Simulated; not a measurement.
# Cu8As4, r2SCAN: a self-consistent calculation at fixed positions

Program: an electronic-structure code (development build), plane waves with its own PAW datasets. The cell is a known structure type with other elements put in, at an estimated volume. It was generated, and needn't be a real material.

## Input

Lengths are in Å, energies in eV and positions fractional. Keys for the starting density, mixing and convergence are left out.

```yaml
crystal:
  lattice:
    - [5.546076, 0.0, 0.0]
    - [0.0, 4.102735, 0.0]
    - [0.0, 0.0, 7.876016]
  atoms:
    - { symbol: Cu, position: [0.16511, 0.25, 0.06662] }
    - { symbol: Cu, position: [0.33489, 0.75, 0.56662] }
    - { symbol: Cu, position: [0.66511, 0.25, 0.43338] }
    - { symbol: Cu, position: [0.83489, 0.75, 0.93338] }
    - { symbol: Cu, position: [0.04293, 0.25, 0.71063] }
    - { symbol: Cu, position: [0.45707, 0.75, 0.21063] }
    - { symbol: Cu, position: [0.54293, 0.25, 0.78937] }
    - { symbol: Cu, position: [0.95707, 0.75, 0.28937] }
    - { symbol: As, position: [0.2016, 0.25, 0.39316] }
    - { symbol: As, position: [0.2984, 0.75, 0.89316] }
    - { symbol: As, position: [0.7016, 0.25, 0.10684] }
    - { symbol: As, position: [0.7984, 0.75, 0.60684] }
kpoints:
  mp_grid: { grid: [3, 5, 3], shift: [0.5, 0.5, 0.5] }
magnetization:
  spin_polarized: false
scf:
  occupations: { method: fermi_dirac }
  lower_state_search: "off"
hamiltonian:
  pseudopotentials: { kind: paw }
  xc: r2scan
basis:
  ecutwfc: 500
```

## Result

- Free energy: -72505.9785 eV per cell, -6042.1649 eV per atom (its zero depends on the PAW datasets)
- Energy extrapolated to zero smearing: -72505.8850 eV per cell
- Valence electrons: 212
- k-points at the start of the run: 12
- Spin: not polarised

Electrons near each atom are the smooth valence density's integral over a sphere (radii in Å: Cu 1.40, As 1.40). The spheres may overlap, only waves up to 11 Å⁻¹ are summed, and the values aren't ionic charges.

| Atom | Electrons |
|---|---|
| Cu 1 | 18.42 |
| Cu 2 | 18.42 |
| Cu 3 | 18.42 |
| Cu 4 | 18.42 |
| Cu 5 | 18.36 |
| Cu 6 | 18.36 |
| Cu 7 | 18.36 |
| Cu 8 | 18.36 |
| As 9 | 14.17 |
| As 10 | 14.17 |
| As 11 | 14.17 |
| As 12 | 14.17 |

Long-wave Fourier components of the smooth valence density, as its integral over the cell times exp(-iG·r), in electrons:

| h k l | d, Å | Re | Im |
|---|---|---|---|
| 1 0 1 | 4.535 | 3.71 | 0.00 |
| 1 0 -1 | 4.535 | 3.71 | 0.00 |
| 0 0 2 | 3.938 | -2.99 | 0.00 |
| 0 1 1 | 3.639 | 7.44 | 0.00 |
| 0 1 -1 | 3.639 | -7.44 | 0.00 |
| 1 0 2 | 3.211 | -7.00 | 0.00 |
| 1 0 -2 | 3.211 | 7.00 | 0.00 |
| 1 1 1 | 3.042 | -12.0 | 0.00 |
| 1 1 -1 | 3.042 | -12.0 | 0.00 |
| 1 -1 1 | 3.042 | 12.0 | 0.00 |
| 1 -1 -1 | 3.042 | 12.0 | 0.00 |
| 2 0 0 | 2.773 | -10.1 | 0.00 |
| 2 0 1 | 2.616 | -5.29 | 0.00 |
| 2 0 -1 | 2.616 | 5.29 | 0.00 |

This state isn't known to be the ground state.
